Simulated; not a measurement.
# CuZr, PBE: a self-consistent calculation at fixed positions

Program: an electronic-structure code (development build), plane waves with its own PAW datasets. The cell is a known structure type with other elements put in, at an estimated volume. It was generated, and needn't be a real material.

## Input

Lengths are in Å, energies in eV and positions fractional. Keys for the starting density, mixing and convergence are left out.

```yaml
crystal:
  lattice:
    - [3.286273, 0.0, 0.0]
    - [0.0, 3.286273, 0.0]
    - [0.0, 0.0, 3.286273]
  atoms:
    - { symbol: Cu, position: [0.0, 0.0, 0.0] }
    - { symbol: Zr, position: [0.5, 0.5, 0.5] }
kpoints:
  mp_grid: { grid: [6, 6, 6], shift: [0.0, 0.0, 0.0] }
magnetization:
  spin_polarized: false
scf:
  occupations: { method: fermi_dirac, width: 0.0119 }
  lower_state_search: "off"
hamiltonian:
  pseudopotentials: { kind: paw }
  xc: pbe
basis:
  ecutwfc: 420
```

## Result

- Free energy: -10809.2429 eV per cell, -5404.6215 eV per atom (its zero depends on the PAW datasets)
- Energy extrapolated to zero smearing: -10809.2414 eV per cell
- Valence electrons: 31
- k-points at the start of the run: 20
- Spin: not polarised

Electrons near each atom are the smooth valence density's integral over a sphere (radii in Å: Cu 1.40, Zr 1.40). The spheres may overlap, only waves up to 11 Å⁻¹ are summed, and the values aren't ionic charges.

| Atom | Electrons |
|---|---|
| Cu 1 | 18.66 |
| Zr 2 | 9.92 |

Long-wave Fourier components of the smooth valence density, as its integral over the cell times exp(-iG·r), in electrons:

| h k l | d, Å | Re | Im |
|---|---|---|---|
| 0 0 1 | 3.286 | 8.65 | 0.00 |
| 0 1 0 | 3.286 | 8.65 | 0.00 |
| 1 0 0 | 3.286 | 8.65 | 0.00 |
| 0 1 1 | 2.324 | 16.7 | 0.00 |
| 0 1 -1 | 2.324 | 16.7 | 0.00 |
| 1 0 1 | 2.324 | 16.7 | 0.00 |
| 1 0 -1 | 2.324 | 16.7 | 0.00 |
| 1 1 0 | 2.324 | 16.7 | 0.00 |
| 1 -1 0 | 2.324 | 16.7 | 0.00 |
| 1 1 1 | 1.897 | 7.94 | 0.00 |
| 1 1 -1 | 1.897 | 7.94 | 0.00 |
| 1 -1 1 | 1.897 | 7.94 | 0.00 |
| 1 -1 -1 | 1.897 | 7.94 | 0.00 |
| 0 0 2 | 1.643 | 11.5 | 0.00 |

This state isn't known to be the ground state.
